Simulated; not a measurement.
# Zr2Ti2As2, PBE: a self-consistent calculation at fixed positions

Program: an electronic-structure code (development build), plane waves with its own PAW datasets. The cell is strained, with displaced atoms. It was generated, and needn't be a real material.

## Input

Lengths are in Å, energies in eV and positions fractional. Keys for the starting density, mixing and convergence are left out.

```yaml
crystal:
  lattice:
    - [-0.00508, 3.801867, 0.000136]
    - [3.801566, -0.00508, -0.001266]
    - [1.900713, 1.898128, -7.397075]
  atoms:
    - { symbol: Zr, position: [0.312217, 0.338129, 0.366281] }
    - { symbol: Zr, position: [0.721731, 0.679135, 0.629495] }
    - { symbol: Ti, position: [0.449846, 0.941824, 0.033709] }
    - { symbol: Ti, position: [0.990667, 0.516585, 0.987369] }
    - { symbol: As, position: [0.117462, 0.102274, 0.730994] }
    - { symbol: As, position: [0.814016, 0.860462, 0.262236] }
kpoints:
  mp_grid: { grid: [5, 5, 3], shift: [0.0, 0.0, 0.5] }
magnetization:
  spin_polarized: false
scf:
  occupations: { method: fermi_dirac }
  lower_state_search: "off"
hamiltonian:
  pseudopotentials: { kind: paw }
  xc: pbe
basis:
  ecutwfc: 420
```

## Result

- Free energy: -23084.1474 eV per cell, -3847.3579 eV per atom (its zero depends on the PAW datasets)
- Energy extrapolated to zero smearing: -23084.0739 eV per cell
- Valence electrons: 78
- k-points at the start of the run: 38
- Spin: not polarised

Electrons near each atom are the smooth valence density's integral over a sphere (radii in Å: Zr 1.40, Ti 1.40, As 1.40). The spheres may overlap, only waves up to 11 Å⁻¹ are summed, and the values aren't ionic charges.

| Atom | Electrons |
|---|---|
| Zr 1 | 10.15 |
| Zr 2 | 10.11 |
| Ti 3 | 11.15 |
| Ti 4 | 11.08 |
| As 5 | 14.45 |
| As 6 | 14.54 |

Long-wave Fourier components of the smooth valence density, as its integral over the cell times exp(-iG·r), in electrons:

| h k l | d, Å | Re | Im |
|---|---|---|---|
| 0 0 1 | 7.396 | 4.63 | -1.69 |
| 0 0 2 | 3.698 | -7.25 | -3.17 |
| 0 1 1 | 3.683 | 8.92 | 3.67 |
| 1 0 0 | 3.682 | 9.06 | 1.10 |
| 1 0 1 | 3.682 | 8.96 | 5.04 |
| 0 1 0 | 3.681 | 8.71 | 6.26 |
| 0 1 2 | 3.012 | -6.08 | -3.89 |
| 1 0 -1 | 3.011 | -5.69 | -8.61 |
| 1 0 2 | 3.011 | -2.80 | -2.32 |
| 0 1 -1 | 3.010 | -4.87 | 3.14 |
| 1 -1 0 | 2.692 | 15.2 | 0.50 |
| 1 1 1 | 2.685 | 15.1 | 1.72 |
| 1 -1 -1 | 2.530 | -25.2 | -1.44 |
| 1 -1 1 | 2.529 | -15.1 | 0.48 |

This state isn't known to be the ground state.
